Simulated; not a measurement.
# Si4Ag4Dy2, PBE +U: a self-consistent calculation at fixed positions

Program: an electronic-structure code (development build), plane waves with its own PAW datasets. The cell is a known structure type with other elements put in, at an estimated volume. It was generated, and needn't be a real material.

## Input

Lengths are in Å, energies in eV and positions fractional. Keys for the starting density, mixing and convergence are left out.

```yaml
crystal:
  lattice:
    - [4.13747941, 4.13747941, 0.0]
    - [6.20621911, 2.0687397, -5.33705918]
    - [2.0687397, 6.20621911, -5.33705918]
  atoms:
    - { symbol: Si, position: [0.25, 0.125, 0.125] }
    - { symbol: Si, position: [0.75, 0.625, 0.625] }
    - { symbol: Si, position: [0.25, 0.375, 0.375] }
    - { symbol: Si, position: [0.75, 0.875, 0.875] }
    - { symbol: Ag, position: [0.25, 0.0, 0.5] }
    - { symbol: Ag, position: [0.75, 0.5, 0.0] }
    - { symbol: Ag, position: [0.25, 0.5, 0.0] }
    - { symbol: Ag, position: [0.75, 0.0, 0.5] }
    - { symbol: Dy, position: [0.0, 0.0, 0.0], spin: 3.5 }
    - { symbol: Dy, position: [0.5, 0.5, 0.5], spin: -3.5 }
  symmetry: { detect: false, time_reversal: true }
kpoints:
  mp_grid: { grid: [5, 4, 4], shift: [0.0, 0.0, 0.0] }
magnetization:
  spin_polarized: true
scf:
  occupations: { method: tetrahedron }
hamiltonian:
  pseudopotentials: { kind: paw }
  xc: pbe
  hubbard:
    projectors: all-electron-ortho-atomic
    sites: [{ species: Dy, l: f, u_eff: 4.06 }]
basis:
  ecutwfc: 420
```

## Result

- Free energy: -54117.6310 eV per cell, -5411.7631 eV per atom (its zero depends on the PAW datasets)
- Valence electrons: 132
- k-points at the start of the run: 42
- Spin: collinear
- Total spin moment of the cell: about 0.0 μB

Electrons near each atom are the smooth valence density's integral over a sphere (radii in Å: Si 1.40, Ag 1.40, Dy 1.40). The spheres may overlap, only waves up to 11 Å⁻¹ are summed, and the values aren't ionic charges. The spin moments are the program's own, from other spheres that don't overlap.

| Atom | Electrons | Spin moment, μB |
|---|---|---|
| Si 1 | 3.55 | 0.00 |
| Si 2 | 3.55 | 0.00 |
| Si 3 | 3.55 | 0.00 |
| Si 4 | 3.55 | 0.00 |
| Ag 5 | 18.44 | 0.00 |
| Ag 6 | 18.44 | 0.00 |
| Ag 7 | 18.44 | 0.00 |
| Ag 8 | 18.44 | 0.00 |
| Dy 9 | 17.68 | 4.88 |
| Dy 10 | 17.68 | -4.88 |

Long-wave Fourier components of the smooth valence density, as its integral over the cell times exp(-iG·r), in electrons:

| h k l | d, Å | Re | Im |
|---|---|---|---|
| 0 1 1 | 5.337 | -32.4 | 0.00 |
| 1 0 1 | 3.858 | 23.9 | 0.00 |
| 1 1 0 | 3.858 | 23.9 | 0.00 |
| 1 1 2 | 3.858 | 23.9 | 0.00 |
| 1 2 1 | 3.858 | 23.9 | 0.00 |
| 0 1 -1 | 2.926 | -21.1 | 0.00 |
| 2 2 2 | 2.926 | -21.1 | 0.00 |
| 1 0 -1 | 2.698 | 25.1 | 0.00 |
| 1 -1 0 | 2.698 | 25.1 | 0.00 |
| 1 2 3 | 2.698 | 25.1 | 0.00 |
| 1 3 2 | 2.698 | 25.1 | 0.00 |
| 0 2 2 | 2.668 | 65.7 | 0.00 |
| 2 1 1 | 2.566 | 66.2 | 0.00 |
| 0 0 2 | 2.566 | 66.2 | 0.00 |

This state isn't known to be the ground state. An open f shell has many self-consistent states, and a run often ends in a higher one.
